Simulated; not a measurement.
# PrSi2Os2, a composed functional: a self-consistent calculation at fixed positions

Program: an electronic-structure code (development build), plane waves with its own PAW datasets. The cell is strained, with displaced atoms. It was generated, and needn't be a real material.

## Input

Lengths are in Å, energies in eV and positions fractional. Keys for the starting density, mixing and convergence are left out.

```yaml
crystal:
  lattice:
    - [-0.00226, 4.177468, 0.000837]
    - [4.176252, -0.00226, 0.001085]
    - [2.085707, 2.08661, -4.961743]
  atoms:
    - { symbol: Pr, position: [0.999539, 0.965069, 0.011757] }
    - { symbol: Si, position: [0.337485, 0.214411, 0.345831] }
    - { symbol: Si, position: [0.599769, 0.641434, 0.740007] }
    - { symbol: Os, position: [0.671554, 0.211976, 0.549414] }
    - { symbol: Os, position: [0.198976, 0.668133, 0.535366] }
kpoints:
  mp_grid: { grid: [5, 5, 4], shift: [0.5, 0.5, 0.0] }
magnetization:
  spin_polarized: false
scf:
  occupations: { method: fermi_dirac }
  lower_state_search: "off"
hamiltonian:
  pseudopotentials: { kind: paw }
  xc: { exchange: rpbe, correlation: lda }
basis:
  ecutwfc: 420
```

## Result

- Free energy: -31290.3115 eV per cell, -6258.0623 eV per atom (its zero depends on the PAW datasets)
- Energy extrapolated to zero smearing: -31290.1307 eV per cell
- Valence electrons: 53
- k-points at the start of the run: 51
- Spin: not polarised

Electrons near each atom are the smooth valence density's integral over a sphere (radii in Å: Pr 1.40, Si 1.40, Os 1.40). The spheres may overlap, only waves up to 11 Å⁻¹ are summed, and the values aren't ionic charges.

| Atom | Electrons |
|---|---|
| Pr 1 | 10.50 |
| Si 2 | 4.62 |
| Si 3 | 4.37 |
| Os 4 | 15.47 |
| Os 5 | 15.43 |

Long-wave Fourier components of the smooth valence density, as the integral over the cell of the density times exp(-iG·r), in electrons:

| h k l | d, Å | Re | Im |
|---|---|---|---|
| 0 0 1 | 4.963 | -17.3 | 6.58 |
| 1 0 0 | 3.851 | 3.19 | -1.30 |
| 0 1 0 | 3.850 | 3.77 | 0.13 |
| 1 0 1 | 3.850 | 6.71 | -0.28 |
| 0 1 1 | 3.849 | 8.35 | 0.95 |
| 1 -1 0 | 2.955 | -10.5 | -2.29 |
| 1 1 1 | 2.952 | -8.27 | -7.39 |
| 1 0 -1 | 2.594 | 7.17 | 2.18 |
| 0 1 -1 | 2.594 | 6.40 | 3.05 |
| 1 0 2 | 2.593 | 5.70 | -1.11 |
| 0 1 2 | 2.593 | 2.12 | 0.75 |
| 1 -1 1 | 2.539 | 17.7 | -4.15 |
| 1 -1 -1 | 2.539 | 18.3 | 3.70 |
| 1 1 0 | 2.538 | 14.2 | 11.2 |

This state isn't known to be the ground state. Spin polarisation was switched off, and a magnetic state may lie much lower.
